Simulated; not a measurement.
# O2IrK, PBE: a self-consistent calculation at fixed positions

Program: an electronic-structure code (development build), plane waves with its own PAW datasets. The cell is a known structure type with other elements put in, then strained and with its atoms displaced. It was generated, and needn't be a real material.

## Input

Lengths are in Å, energies in eV and positions fractional. Keys for the starting density, mixing and convergence are left out.

```yaml
crystal:
  lattice:
    - [-0.022777, 3.247545, -0.009835]
    - [3.065672, -1.644997, -0.009269]
    - [-0.794178, 1.647412, -5.796444]
  atoms:
    - { symbol: O, position: [0.285942, 0.764839, 0.197039] }
    - { symbol: O, position: [0.684822, 0.235306, 0.80049] }
    - { symbol: Ir, position: [0.989889, 0.019923, 0.99567] }
    - { symbol: K, position: [0.521256, 0.54123, 0.507275] }
kpoints:
  mp_grid: { grid: [6, 6, 3], shift: [0.0, 0.5, 0.5] }
magnetization:
  spin_polarized: false
scf:
  occupations: { method: fermi_dirac }
  lower_state_search: "off"
hamiltonian:
  pseudopotentials: { kind: paw }
  xc: pbe
basis:
  ecutwfc: 420
```

## Result

- Free energy: -14605.5796 eV per cell, -3651.3949 eV per atom (its zero depends on the PAW datasets)
- Energy extrapolated to zero smearing: -14605.5708 eV per cell
- Valence electrons: 38
- k-points at the start of the run: 54
- Spin: not polarised

Electrons near each atom are the smooth valence density's integral over a sphere (radii in Å: O 0.95, Ir 1.40, K 1.40). The spheres may overlap, only waves up to 11 Å⁻¹ are summed, and the values aren't ionic charges.

| Atom | Electrons |
|---|---|
| O 1 | 5.53 |
| O 2 | 5.56 |
| Ir 3 | 15.70 |
| K 4 | 7.96 |

Long-wave Fourier components of the smooth valence density, as its integral over the cell times exp(-iG·r), in electrons:

| h k l | d, Å | Re | Im |
|---|---|---|---|
| 0 0 1 | 5.795 | 10.6 | 0.76 |
| 0 1 0 | 3.029 | 5.77 | 0.07 |
| 0 0 2 | 2.897 | 7.35 | -0.04 |
| 0 1 -1 | 2.839 | 6.13 | -2.38 |
| 1 -1 1 | 2.837 | 3.52 | 1.53 |
| 1 0 0 | 2.800 | 1.91 | 0.98 |
| 1 -1 0 | 2.750 | 5.41 | 1.53 |
| 1 0 1 | 2.730 | 5.25 | -0.83 |
| 0 1 1 | 2.552 | 19.9 | -2.04 |
| 1 -1 2 | 2.385 | 17.9 | 2.68 |
| 1 0 -1 | 2.355 | 17.1 | 0.42 |
| 0 1 -2 | 2.244 | -1.24 | -0.58 |
| 1 -1 -1 | 2.237 | -0.17 | 0.22 |
| 1 0 2 | 2.233 | 1.25 | 1.37 |

This state isn't known to be the ground state.
